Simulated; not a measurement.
# Th2S2O2, BLYP: a self-consistent calculation at fixed positions

Program: an electronic-structure code (development build), plane waves with its own PAW datasets. The cell matches entry 4329799 of the Crystallography Open Database, at 0.987 times its volume per atom.

## Input

Lengths are in Å, energies in eV and positions fractional. Keys for the starting density, mixing and convergence are left out.

```yaml
crystal:
  lattice:
    - [3.941205, 0.0, 0.0]
    - [0.0, 3.941205, 0.0]
    - [0.0, 0.0, 6.71817]
  atoms:
    - { symbol: Th, position: [0.25, 0.25, 0.20075] }
    - { symbol: Th, position: [0.75, 0.75, 0.79925] }
    - { symbol: S, position: [0.25, 0.25, 0.6383] }
    - { symbol: S, position: [0.75, 0.75, 0.3617] }
    - { symbol: O, position: [0.75, 0.25, 0.0] }
    - { symbol: O, position: [0.25, 0.75, 0.0] }
kpoints:
  mp_grid: { grid: [5, 5, 3], shift: [0.5, 0.5, 0.5] }
magnetization:
  spin_polarized: false
scf:
  occupations: { method: fermi_dirac }
  lower_state_search: "off"
hamiltonian:
  pseudopotentials: { kind: paw }
  xc: blyp
basis:
  ecutwfc: 420
```

## Result

- Free energy: -29496.2878 eV per cell, -4916.0480 eV per atom (its zero depends on the PAW datasets)
- Energy extrapolated to zero smearing: -29496.2878 eV per cell
- Valence electrons: 48
- k-points at the start of the run: 12
- Spin: not polarised

Electrons near each atom are the smooth valence density's integral over a sphere (radii in Å: Th 1.40, S 1.32, O 0.95). The spheres may overlap, only waves up to 11 Å⁻¹ are summed, and the values aren't ionic charges.

| Atom | Electrons |
|---|---|
| Th 1 | 8.57 |
| Th 2 | 8.57 |
| S 3 | 5.50 |
| S 4 | 5.50 |
| O 5 | 5.79 |
| O 6 | 5.79 |

Long-wave Fourier components of the smooth valence density, as its integral over the cell times exp(-iG·r), in electrons:

| h k l | d, Å | Re | Im |
|---|---|---|---|
| 0 0 1 | 6.718 | 10.3 | 0.00 |
| 0 1 1 | 3.399 | -4.15 | 0.00 |
| 0 1 -1 | 3.399 | 4.15 | 0.00 |
| 1 0 1 | 3.399 | -4.15 | 0.00 |
| 1 0 -1 | 3.399 | 4.15 | 0.00 |
| 0 0 2 | 3.359 | 0.88 | 0.00 |
| 1 1 0 | 2.787 | -2.74 | 0.00 |
| 1 -1 0 | 2.787 | 2.74 | 0.00 |
| 1 1 1 | 2.574 | 9.08 | 0.00 |
| 1 1 -1 | 2.574 | 9.08 | 0.00 |
| 1 -1 1 | 2.574 | -9.08 | 0.00 |
| 1 -1 -1 | 2.574 | -9.08 | 0.00 |
| 0 1 2 | 2.557 | -6.98 | 0.00 |
| 0 1 -2 | 2.557 | 6.98 | 0.00 |

This state isn't known to be the ground state.
